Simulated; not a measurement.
# Ru2AlNb, a composed functional: a self-consistent calculation at fixed positions

Program: an electronic-structure code (development build), plane waves with its own PAW datasets. The cell matches entry 1523383 of the Crystallography Open Database, at 0.992 times its volume per atom.

## Input

Lengths are in Å, energies in eV and positions fractional. Keys for the starting density, mixing and convergence are left out.

```yaml
crystal:
  lattice:
    - [0.0, 3.05908494, 3.05908494]
    - [3.05908494, 0.0, 3.05908494]
    - [3.05908494, 3.05908494, 0.0]
  atoms:
    - { symbol: Ru, position: [0.25, 0.25, 0.25] }
    - { symbol: Ru, position: [0.75, 0.75, 0.75] }
    - { symbol: Al, position: [0.0, 0.0, 0.0] }
    - { symbol: Nb, position: [0.5, 0.5, 0.5] }
kpoints:
  mp_grid: { grid: [5, 5, 5], shift: [0.0, 0.0, 0.0] }
magnetization:
  spin_polarized: false
scf:
  occupations: { method: gaussian, width: 0.2445 }
  lower_state_search: "off"
hamiltonian:
  pseudopotentials: { kind: paw }
  xc: { exchange: pbe, correlation: pbe }
basis:
  ecutwfc: 420
```

## Result

- Free energy: -16849.7081 eV per cell, -4212.4270 eV per atom (its zero depends on the PAW datasets)
- Energy extrapolated to zero smearing: -16849.7028 eV per cell
- Valence electrons: 48
- k-points at the start of the run: 10
- Spin: not polarised

Electrons near each atom are the smooth valence density's integral over a sphere (radii in Å: Ru 1.40, Al 1.40, Nb 1.40). The spheres may overlap, only waves up to 11 Å⁻¹ are summed, and the values aren't ionic charges.

| Atom | Electrons |
|---|---|
| Ru 1 | 15.44 |
| Ru 2 | 15.44 |
| Al 3 | 2.58 |
| Nb 4 | 11.63 |

Long-wave Fourier components of the smooth valence density, as its integral over the cell times exp(-iG·r), in electrons:

| h k l | d, Å | Re | Im |
|---|---|---|---|
| 0 0 1 | 3.532 | -7.02 | 0.00 |
| 0 1 0 | 3.532 | -7.02 | 0.00 |
| 1 0 0 | 3.532 | -7.02 | 0.00 |
| 1 1 1 | 3.532 | -7.02 | 0.00 |
| 0 1 1 | 3.059 | -12.2 | 0.00 |
| 1 0 1 | 3.059 | -12.2 | 0.00 |
| 1 1 0 | 3.059 | -12.2 | 0.00 |
| 1 2 1 | 2.163 | 17.2 | 0.00 |
| 2 1 1 | 2.163 | 17.2 | 0.00 |
| 0 1 -1 | 2.163 | 17.2 | 0.00 |
| 1 0 -1 | 2.163 | 17.2 | 0.00 |
| 1 1 2 | 2.163 | 17.2 | 0.00 |
| 1 -1 0 | 2.163 | 17.2 | 0.00 |
| 0 1 2 | 1.845 | -3.27 | 0.00 |

This state isn't known to be the ground state.
